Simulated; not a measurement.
# I3LuB, r2SCAN: a self-consistent calculation at fixed positions

Program: an electronic-structure code (development build), plane waves with its own PAW datasets. The cell is a known structure type with other elements put in, then strained and with its atoms displaced. It was generated, and needn't be a real material.

## Input

Lengths are in Å, energies in eV and positions fractional. Keys for the starting density, mixing and convergence are left out.

```yaml
crystal:
  lattice:
    - [5.421512, 0.09949, 0.076658]
    - [0.09949, 5.545691, 0.11067]
    - [0.076658, 0.11067, 5.396429]
  atoms:
    - { symbol: I, position: [0.007102, 0.555437, 0.50488] }
    - { symbol: I, position: [0.475678, 0.993078, 0.538346] }
    - { symbol: I, position: [0.528504, 0.52952, 0.974534] }
    - { symbol: Lu, position: [0.003964, 0.986042, 0.984844] }
    - { symbol: B, position: [0.461059, 0.493593, 0.521647] }
kpoints:
  mp_grid: { grid: [4, 3, 4], shift: [0.5, 0.0, 0.5] }
magnetization:
  spin_polarized: false
scf:
  occupations: { method: cold, width: 0.0217 }
  lower_state_search: "off"
hamiltonian:
  pseudopotentials: { kind: paw }
  xc: r2scan
basis:
  ecutwfc: 500
```

## Result

- Free energy: -37481.9849 eV per cell, -7496.3970 eV per atom (its zero depends on the PAW datasets)
- Energy extrapolated to zero smearing: -37481.9847 eV per cell
- Valence electrons: 79
- k-points at the start of the run: 24
- Spin: not polarised

Electrons near each atom are the smooth valence density's integral over a sphere (radii in Å: I 1.40, Lu 1.40, B 1.15). The spheres may overlap, only waves up to 11 Å⁻¹ are summed, and the values aren't ionic charges.

| Atom | Electrons |
|---|---|
| I 1 | 15.07 |
| I 2 | 15.05 |
| I 3 | 15.07 |
| Lu 4 | 22.42 |
| B 5 | 2.23 |

Long-wave Fourier components of the smooth valence density, as its integral over the cell times exp(-iG·r), in electrons:

| h k l | d, Å | Re | Im |
|---|---|---|---|
| 0 1 0 | 5.540 | 5.87 | 9.92 |
| 1 0 0 | 5.417 | 5.33 | -1.34 |
| 0 0 1 | 5.392 | 5.10 | 8.38 |
| 1 1 0 | 3.944 | 9.09 | -0.37 |
| 0 1 1 | 3.943 | 7.81 | 1.62 |
| 1 0 1 | 3.875 | 8.71 | 1.64 |
| 1 -1 0 | 3.806 | 9.18 | -6.72 |
| 0 1 -1 | 3.789 | 9.30 | -2.94 |
| 1 0 -1 | 3.771 | 8.26 | 7.00 |
| 1 1 1 | 3.259 | 47.3 | -4.53 |
| 1 -1 -1 | 3.122 | 45.7 | 1.44 |
| 1 1 -1 | 3.112 | 44.3 | -5.53 |
| 1 -1 1 | 3.098 | 46.5 | 2.77 |
| 0 2 0 | 2.770 | 42.3 | -5.62 |

This state isn't known to be the ground state.
